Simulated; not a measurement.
# CdBi2B6, r2SCAN: a self-consistent calculation at fixed positions

Program: an electronic-structure code (development build), plane waves with its own PAW datasets. The cell is a known structure type with other elements put in, at an estimated volume. It was generated, and needn't be a real material.

## Input

Lengths are in Å, energies in eV and positions fractional. Keys for the starting density, mixing and convergence are left out.

```yaml
crystal:
  lattice:
    - [5.047925, 0.0, 0.0]
    - [-2.523963, 4.371634, 0.0]
    - [0.0, 0.0, 5.088816]
  atoms:
    - { symbol: Cd, position: [0.0, 0.0, 0.0] }
    - { symbol: Bi, position: [0.3333, 0.6667, 0.5] }
    - { symbol: Bi, position: [0.6667, 0.3333, 0.5] }
    - { symbol: B, position: [0.6243, 0.0, 0.2913] }
    - { symbol: B, position: [0.0, 0.6243, 0.2913] }
    - { symbol: B, position: [0.3757, 0.3757, 0.2913] }
    - { symbol: B, position: [0.0, 0.3757, 0.7087] }
    - { symbol: B, position: [0.3757, 0.0, 0.7087] }
    - { symbol: B, position: [0.6243, 0.6243, 0.7087] }
kpoints:
  mp_grid: { grid: [4, 4, 4], shift: [0.0, 0.0, 0.0] }
magnetization:
  spin_polarized: false
scf:
  occupations: { method: fermi_dirac, width: 0.0109 }
  lower_state_search: "off"
hamiltonian:
  pseudopotentials: { kind: paw }
  xc: r2scan
basis:
  ecutwfc: 500
```

## Result

- Free energy: -33985.3336 eV per cell, -3776.1482 eV per atom (its zero depends on the PAW datasets)
- Energy extrapolated to zero smearing: -33985.3323 eV per cell
- Valence electrons: 68
- k-points at the start of the run: 24
- Spin: not polarised

Electrons near each atom are the smooth valence density's integral over a sphere (radii in Å: Cd 1.40, Bi 1.40, B 1.15). The spheres may overlap, only waves up to 11 Å⁻¹ are summed, and the values aren't ionic charges.

| Atom | Electrons |
|---|---|
| Cd 1 | 18.93 |
| Bi 2 | 14.90 |
| Bi 3 | 14.90 |
| B 4 | 3.35 |
| B 5 | 3.35 |
| B 6 | 3.35 |
| B 7 | 3.35 |
| B 8 | 3.35 |
| B 9 | 3.35 |

Long-wave Fourier components of the smooth valence density, as its integral over the cell times exp(-iG·r), in electrons:

| h k l | d, Å | Re | Im |
|---|---|---|---|
| 0 0 1 | 5.089 | -9.33 | 0.00 |
| 0 1 0 | 4.372 | 3.90 | 0.00 |
| 1 0 0 | 4.372 | 3.90 | 0.00 |
| 1 -1 0 | 4.372 | 3.89 | 0.00 |
| 0 1 1 | 3.316 | 23.3 | 0.00 |
| 0 1 -1 | 3.316 | 23.3 | 0.00 |
| 1 0 1 | 3.316 | 23.3 | 0.00 |
| 1 0 -1 | 3.316 | 23.3 | 0.00 |
| 1 -1 1 | 3.316 | 23.3 | 0.00 |
| 1 -1 -1 | 3.316 | 23.3 | 0.00 |
| 0 0 2 | 2.544 | 19.5 | 0.00 |
| 1 1 0 | 2.524 | 21.6 | 0.00 |
| 1 -2 0 | 2.524 | 21.6 | 0.00 |
| 2 -1 0 | 2.524 | 21.6 | 0.00 |

This state isn't known to be the ground state.
